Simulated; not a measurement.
# N4P2Li, a composed functional: a self-consistent calculation at fixed positions

Program: an electronic-structure code (development build), plane waves with its own PAW datasets. The cell is a crystal's, with a point defect. It was generated, and needn't be a real material.

## Input

Lengths are in Å, energies in eV and positions fractional. Keys for the starting density, mixing and convergence are left out.

```yaml
crystal:
  lattice:
    - [-0.017927, 4.636581, -0.002665]
    - [4.676645, -0.017927, -0.041517]
    - [2.361656, 2.3114, -3.620974]
  atoms:
    - { symbol: "N", position: [0.374688, 0.291446, 0.75547] }
    - { symbol: "N", position: [0.712799, 0.131704, 0.228577] }
    - { symbol: "N", position: [0.869154, 0.941636, 0.762102] }
    - { symbol: "N", position: [0.068868, 0.609024, 0.251629] }
    - { symbol: P, position: [0.977372, 0.001495, 0.995678] }
    - { symbol: P, position: [0.745409, 0.24877, 0.514848] }
    - { symbol: Li, position: [0.244325, 0.761722, 0.495104] }
kpoints:
  mp_grid: { grid: [5, 5, 5], shift: [0.0, 0.5, 0.5] }
magnetization:
  spin_polarized: false
scf:
  occupations: { method: fermi_dirac, width: 0.1269 }
  lower_state_search: "off"
hamiltonian:
  pseudopotentials: { kind: paw }
  xc: { exchange: { rpbe: 0.85, rpw86: 0.15 }, correlation: vwn5 }
total_charge: -2
basis:
  ecutwfc: 420
```

## Result

- Free energy: -3315.1450 eV per cell, -473.5921 eV per atom (its zero depends on the PAW datasets)
- Energy extrapolated to zero smearing: -3315.0798 eV per cell
- Valence electrons: 35
- k-points at the start of the run: 63
- Spin: not polarised

Electrons near each atom are the smooth valence density's integral over a sphere (radii in Å: N 1.02, P 1.39, Li 1.40). The spheres may overlap, only waves up to 11 Å⁻¹ are summed, and the values aren't ionic charges.

| Atom | Electrons |
|---|---|
| N 1 | 5.36 |
| N 2 | 5.36 |
| N 3 | 5.49 |
| N 4 | 5.25 |
| P 5 | 7.62 |
| P 6 | 7.30 |
| Li 7 | 3.30 |

Long-wave Fourier components of the smooth valence density, as its integral over the cell times exp(-iG·r), in electrons:

| h k l | d, Å | Re | Im |
|---|---|---|---|
| 0 1 1 | 3.953 | 5.46 | 3.20 |
| 1 0 1 | 3.900 | 4.25 | -2.16 |
| 1 0 0 | 3.895 | 5.14 | 3.13 |
| 0 1 0 | 3.889 | 5.00 | -3.32 |
| 0 0 1 | 3.599 | -1.07 | 0.23 |
| 1 -1 0 | 3.305 | -2.22 | 0.74 |
| 1 1 1 | 3.280 | -1.81 | 0.29 |
| 1 -1 -1 | 2.449 | 2.69 | -9.94 |
| 1 1 2 | 2.440 | 3.64 | -10.5 |
| 1 -1 1 | 2.420 | 4.33 | 11.0 |
| 1 1 0 | 2.408 | 3.44 | 10.3 |
| 0 2 1 | 2.338 | -5.41 | -1.05 |
| 2 0 1 | 2.318 | -6.03 | 1.03 |
| 0 1 2 | 2.150 | -1.48 | 2.57 |

This state isn't known to be the ground state.
